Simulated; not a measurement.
# Li4O8W2, revPBE: a self-consistent calculation at fixed positions

Program: an electronic-structure code (development build), plane waves with its own PAW datasets. The cell matches entry 1523083 of the Crystallography Open Database, at 1.000 times its volume per atom.

## Input

Lengths are in Å, energies in eV and positions fractional. Keys for the starting density, mixing and convergence are left out.

```yaml
crystal:
  lattice:
    - [4.878034, 2.973545, 0.0]
    - [4.878034, -2.973545, 0.0]
    - [0.049065, 0.0, -4.993455]
  atoms:
    - { symbol: Li, position: [0.188, 0.464, 0.805] }
    - { symbol: Li, position: [0.536, 0.812, 0.695] }
    - { symbol: Li, position: [0.812, 0.536, 0.195] }
    - { symbol: Li, position: [0.464, 0.188, 0.305] }
    - { symbol: O, position: [0.484, 0.236, 0.621] }
    - { symbol: O, position: [0.764, 0.516, 0.879] }
    - { symbol: O, position: [0.516, 0.764, 0.379] }
    - { symbol: O, position: [0.236, 0.484, 0.121] }
    - { symbol: O, position: [0.031, 0.191, 0.437] }
    - { symbol: O, position: [0.809, 0.969, 0.063] }
    - { symbol: O, position: [0.969, 0.809, 0.563] }
    - { symbol: O, position: [0.191, 0.031, 0.937] }
    - { symbol: W, position: [0.8298, 0.1702, 0.75] }
    - { symbol: W, position: [0.1702, 0.8298, 0.25] }
kpoints:
  mp_grid: { grid: [4, 4, 4], shift: [0.0, 0.0, 0.0] }
magnetization:
  spin_polarized: false
scf:
  occupations: { method: fermi_dirac }
  lower_state_search: "off"
hamiltonian:
  pseudopotentials: { kind: paw }
  xc: revpbe
basis:
  ecutwfc: 420
```

## Result

- Free energy: -26166.7666 eV per cell, -1869.0548 eV per atom (its zero depends on the PAW datasets)
- Energy extrapolated to zero smearing: -26166.7666 eV per cell
- Valence electrons: 88
- k-points at the start of the run: 24
- Spin: not polarised

Electrons near each atom are the smooth valence density's integral over a sphere (radii in Å: Li 1.40, O 0.95, W 1.40). The spheres may overlap, only waves up to 11 Å⁻¹ are summed, and the values aren't ionic charges.

| Atom | Electrons |
|---|---|
| Li 1 | 4.39 |
| Li 2 | 4.39 |
| Li 3 | 4.39 |
| Li 4 | 4.39 |
| O 5 | 5.74 |
| O 6 | 5.74 |
| O 7 | 5.74 |
| O 8 | 5.74 |
| O 9 | 5.74 |
| O 10 | 5.74 |
| O 11 | 5.74 |
| O 12 | 5.74 |
| W 13 | 12.93 |
| W 14 | 12.93 |

Long-wave Fourier components of the smooth valence density, as the integral over the cell of the density times exp(-iG·r), in electrons:

| h k l | d, Å | Re | Im |
|---|---|---|---|
| 0 1 0 | 5.078 | 12.0 | 0.00 |
| 1 0 0 | 5.078 | 12.0 | 0.00 |
| 1 1 0 | 4.878 | 14.9 | 0.00 |
| 0 1 1 | 3.570 | 11.2 | 0.00 |
| 1 0 1 | 3.570 | -11.2 | 0.00 |
| 0 1 -1 | 3.551 | -19.3 | 0.00 |
| 1 0 -1 | 3.551 | 19.3 | 0.00 |
| 1 -1 0 | 2.974 | 1.08 | 0.00 |
| 1 2 0 | 2.853 | 14.5 | 0.00 |
| 2 1 0 | 2.853 | 14.5 | 0.00 |
| 1 -1 1 | 2.555 | 0.04 | 0.00 |
| 1 -1 -1 | 2.555 | -0.04 | 0.00 |
| 0 2 0 | 2.539 | -4.07 | 0.00 |
| 2 0 0 | 2.539 | -4.07 | 0.00 |

This state isn't known to be the ground state.
